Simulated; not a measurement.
# SbS4Cd3, a composed functional: a self-consistent calculation at fixed positions

Program: an electronic-structure code (development build), plane waves with its own PAW datasets. The cell is a known structure type with other elements put in, at an estimated volume. It was generated, and needn't be a real material.

## Input

Lengths are in Å, energies in eV and positions fractional. Keys for the starting density, mixing and convergence are left out.

```yaml
crystal:
  lattice:
    - [0.0, 5.690443, 0.0]
    - [5.690443, 0.0, 0.0]
    - [2.845222, 2.845222, -5.690443]
  atoms:
    - { symbol: Sb, position: [0.0, 0.0, 0.0] }
    - { symbol: S, position: [0.375, 0.375, 0.75] }
    - { symbol: S, position: [0.625, 0.125, 0.25] }
    - { symbol: S, position: [0.875, 0.875, 0.75] }
    - { symbol: S, position: [0.125, 0.625, 0.25] }
    - { symbol: Cd, position: [0.75, 0.25, 0.5] }
    - { symbol: Cd, position: [0.25, 0.75, 0.5] }
    - { symbol: Cd, position: [0.5, 0.5, 0.0] }
kpoints:
  mp_grid: { grid: [4, 4, 3], shift: [0.0, 0.0, 0.0] }
magnetization:
  spin_polarized: false
scf:
  occupations: { method: fermi_dirac }
  lower_state_search: "off"
hamiltonian:
  pseudopotentials: { kind: paw }
  xc: { exchange: { b88: 0.77, pbe: 0.23 }, correlation: lda }
basis:
  ecutwfc: 420
```

## Result

- Free energy: -35215.3597 eV per cell, -4401.9200 eV per atom (its zero depends on the PAW datasets)
- Energy extrapolated to zero smearing: -35215.2913 eV per cell
- Valence electrons: 99
- k-points at the start of the run: 17
- Spin: not polarised

Electrons near each atom are the smooth valence density's integral over a sphere (radii in Å: Sb 1.40, S 1.32, Cd 1.40). The spheres may overlap, only waves up to 11 Å⁻¹ are summed, and the values aren't ionic charges.

| Atom | Electrons |
|---|---|
| Sb 1 | 13.25 |
| S 2 | 5.55 |
| S 3 | 5.55 |
| S 4 | 5.55 |
| S 5 | 5.55 |
| Cd 6 | 18.91 |
| Cd 7 | 18.91 |
| Cd 8 | 18.92 |

Long-wave Fourier components of the smooth valence density, as its integral over the cell times exp(-iG·r), in electrons:

| h k l | d, Å | Re | Im |
|---|---|---|---|
| 0 0 1 | 5.690 | -5.10 | 0.00 |
| 0 1 0 | 5.090 | -5.06 | 0.00 |
| 0 1 1 | 5.090 | -5.06 | 0.00 |
| 1 0 0 | 5.090 | -5.06 | 0.00 |
| 1 0 1 | 5.090 | -5.06 | 0.00 |
| 1 -1 0 | 4.024 | -4.91 | 0.00 |
| 1 1 1 | 4.024 | -4.91 | 0.00 |
| 1 1 0 | 3.285 | 52.2 | 12.5 |
| 1 -1 1 | 3.285 | 52.2 | 12.5 |
| 1 -1 -1 | 3.285 | 52.2 | -12.5 |
| 1 1 2 | 3.285 | 52.2 | -12.5 |
| 0 1 2 | 3.156 | -4.67 | 0.00 |
| 0 1 -1 | 3.156 | -4.67 | 0.00 |
| 1 0 2 | 3.156 | -4.67 | 0.00 |

This state isn't known to be the ground state.
